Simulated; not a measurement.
# Cu2CaYSi2, a composed functional: a self-consistent calculation at fixed positions

Program: an electronic-structure code (development build), plane waves with its own PAW datasets. The cell is a crystal's, with a point defect. It was generated, and needn't be a real material.

## Input

Lengths are in Å, energies in eV and positions fractional. Keys for the starting density, mixing and convergence are left out.

```yaml
crystal:
  lattice:
    - [4.090991, 0.013493, 0.016315]
    - [-2.03381, 3.457939, -0.074007]
    - [0.029301, -0.136562, 7.749192]
  atoms:
    - { symbol: Cu, position: [0.330667, 0.664624, 0.251555] }
    - { symbol: Cu, position: [0.662906, 0.328185, 0.748161] }
    - { symbol: Ca, position: [0.994359, 0.990578, 0.999188] }
    - { symbol: "Y", position: [0.994063, 0.987718, 0.505923] }
    - { symbol: Si, position: [0.32704, 0.671871, 0.752909] }
    - { symbol: Si, position: [0.693087, 0.34201, 0.249529] }
kpoints:
  mp_grid: { grid: [3, 3, 2], shift: [0, 0, 0] }
magnetization:
  spin_polarized: false
scf:
  occupations: { method: methfessel_paxton, width: 0.0186 }
hamiltonian:
  pseudopotentials: { kind: paw }
  xc:
    exchange: pbe
    correlation: pbe
    exx: [{ coeff: 0.368, omega: 0.849 }, { coeff: 0.086 }]
basis:
  ecutwfc: 420
```

## Result

The hybrid ran on the mesh above. Its free energy and density were then corrected to a 5×5×3 mesh, by adding the change that a PBE run showed between the two meshes.

- Free energy: -20193.1773 eV per cell, -3365.5296 eV per atom (its zero depends on the PAW datasets)
- Valence electrons: 67
- k-points at the start of the run: 10
- Spin: not polarised

Electrons near each atom are the smooth valence density's integral over a sphere (radii in Å: Cu 1.40, Ca 1.40, Y 1.40, Si 1.40). The spheres may overlap, only waves up to 11 Å⁻¹ are summed, and the values aren't ionic charges.

| Atom | Electrons |
|---|---|
| Cu 1 | 18.87 |
| Cu 2 | 18.89 |
| Ca 3 | 8.52 |
| Y 4 | 8.82 |
| Si 5 | 3.54 |
| Si 6 | 3.52 |

Long-wave Fourier components of the smooth valence density, as its integral over the cell times exp(-iG·r), in electrons:

| h k l | d, Å | Re | Im |
|---|---|---|---|
| 0 0 1 | 7.745 | -0.97 | 0.40 |
| 0 0 2 | 3.873 | -22.6 | -0.44 |
| 1 0 0 | 3.533 | -4.49 | 0.23 |
| 1 -1 0 | 3.512 | -5.17 | -0.32 |
| 0 1 0 | 3.463 | -4.55 | 0.58 |
| 1 -1 1 | 3.229 | 24.3 | 0.35 |
| 1 0 -1 | 3.229 | 24.1 | 0.42 |
| 0 1 -1 | 3.205 | -23.4 | -0.98 |
| 1 0 1 | 3.200 | -23.1 | -0.49 |
| 1 -1 -1 | 3.168 | -23.2 | -0.09 |
| 0 1 1 | 3.119 | 24.3 | 0.89 |
| 1 -1 2 | 2.635 | 23.5 | -0.60 |
| 0 1 -2 | 2.630 | 24.0 | 1.18 |
| 1 0 -2 | 2.626 | 23.1 | 0.83 |

This state isn't known to be the ground state.
